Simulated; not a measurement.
# Er3NSi, PBE: a self-consistent calculation at fixed positions

Program: an electronic-structure code (development build), plane waves with its own PAW datasets. The cell is a known structure type with other elements put in, at an estimated volume. It was generated, and needn't be a real material.

## Input

Lengths are in Å, energies in eV and positions fractional. Keys for the starting density, mixing and convergence are left out.

```yaml
crystal:
  lattice:
    - [4.600077, 0.0, 0.0]
    - [0.0, 4.600077, 0.0]
    - [0.0, 0.0, 4.600077]
  atoms:
    - { symbol: Er, position: [0.5, 0.5, 0.0], spin: 3, spin_axis: [0.0, 0.0, 1.0] }
    - { symbol: Er, position: [0.0, 0.5, 0.5], spin: -3, spin_axis: [0.0, 0.0, 1.0] }
    - { symbol: Er, position: [0.5, 0.0, 0.5], spin: 3, spin_axis: [0.0, 0.0, 1.0] }
    - { symbol: "N", position: [0.5, 0.5, 0.5] }
    - { symbol: Si, position: [0.0, 0.0, 0.0] }
kpoints:
  mp_grid: { grid: [4, 4, 4], shift: [0.5, 0.5, 0.5] }
magnetization:
  noncollinear: true
  spin_orbit: false
scf:
  occupations: { method: fermi_dirac }
hamiltonian:
  pseudopotentials: { kind: paw }
  xc: pbe
basis:
  ecutwfc: 420
```

## Result

- Free energy: -37285.8506 eV per cell, -7457.1701 eV per atom (its zero depends on the PAW datasets)
- Energy extrapolated to zero smearing: -37285.6428 eV per cell
- Valence electrons: 75
- k-points at the start of the run: 6
- Spin: spinor wavefunctions
- Total spin moment of the cell: about (0.0, 0.0, 2.4) μB

Electrons near each atom are the smooth valence density's integral over a sphere (radii in Å: Er 1.40, N 1.02, Si 1.40). The spheres may overlap, only waves up to 11 Å⁻¹ are summed, and the values aren't ionic charges. The spin moments are the program's own, under a smooth weight round each atom that overlaps its neighbours', so an atom can show some of a neighbour's spin and they needn't add up to the total.

| Atom | Electrons | Spin moment (x, y, z), μB |
|---|---|---|
| Er 1 | 20.15 | 0.00, 0.00, 2.44 |
| Er 2 | 20.15 | 0.00, 0.00, -2.47 |
| Er 3 | 20.15 | 0.00, 0.00, 2.44 |
| N 4 | 5.00 | 0.00, 0.00, 0.04 |
| Si 5 | 3.16 | 0.00, 0.00, 0.00 |

Long-wave Fourier components of the smooth valence density, as its integral over the cell times exp(-iG·r), in electrons:

| h k l | d, Å | Re | Im |
|---|---|---|---|
| 0 0 1 | 4.600 | -19.8 | 0.00 |
| 0 1 0 | 4.600 | -19.8 | 0.00 |
| 1 0 0 | 4.600 | -19.8 | 0.00 |
| 0 1 1 | 3.253 | -10.1 | 0.00 |
| 0 1 -1 | 3.253 | -10.1 | 0.00 |
| 1 0 1 | 3.253 | -10.1 | 0.00 |
| 1 0 -1 | 3.253 | -10.1 | 0.00 |
| 1 1 0 | 3.253 | -10.1 | 0.00 |
| 1 -1 0 | 3.253 | -10.1 | 0.00 |
| 1 1 1 | 2.656 | 37.4 | 0.00 |
| 1 1 -1 | 2.656 | 37.4 | 0.00 |
| 1 -1 1 | 2.656 | 37.4 | 0.00 |
| 1 -1 -1 | 2.656 | 37.4 | 0.00 |
| 0 0 2 | 2.300 | 38.3 | 0.00 |

A later search on this cell and these settings reached a lower state, so the state above isn't the ground state. An open f shell has many self-consistent states, and a run often ends in a higher one.
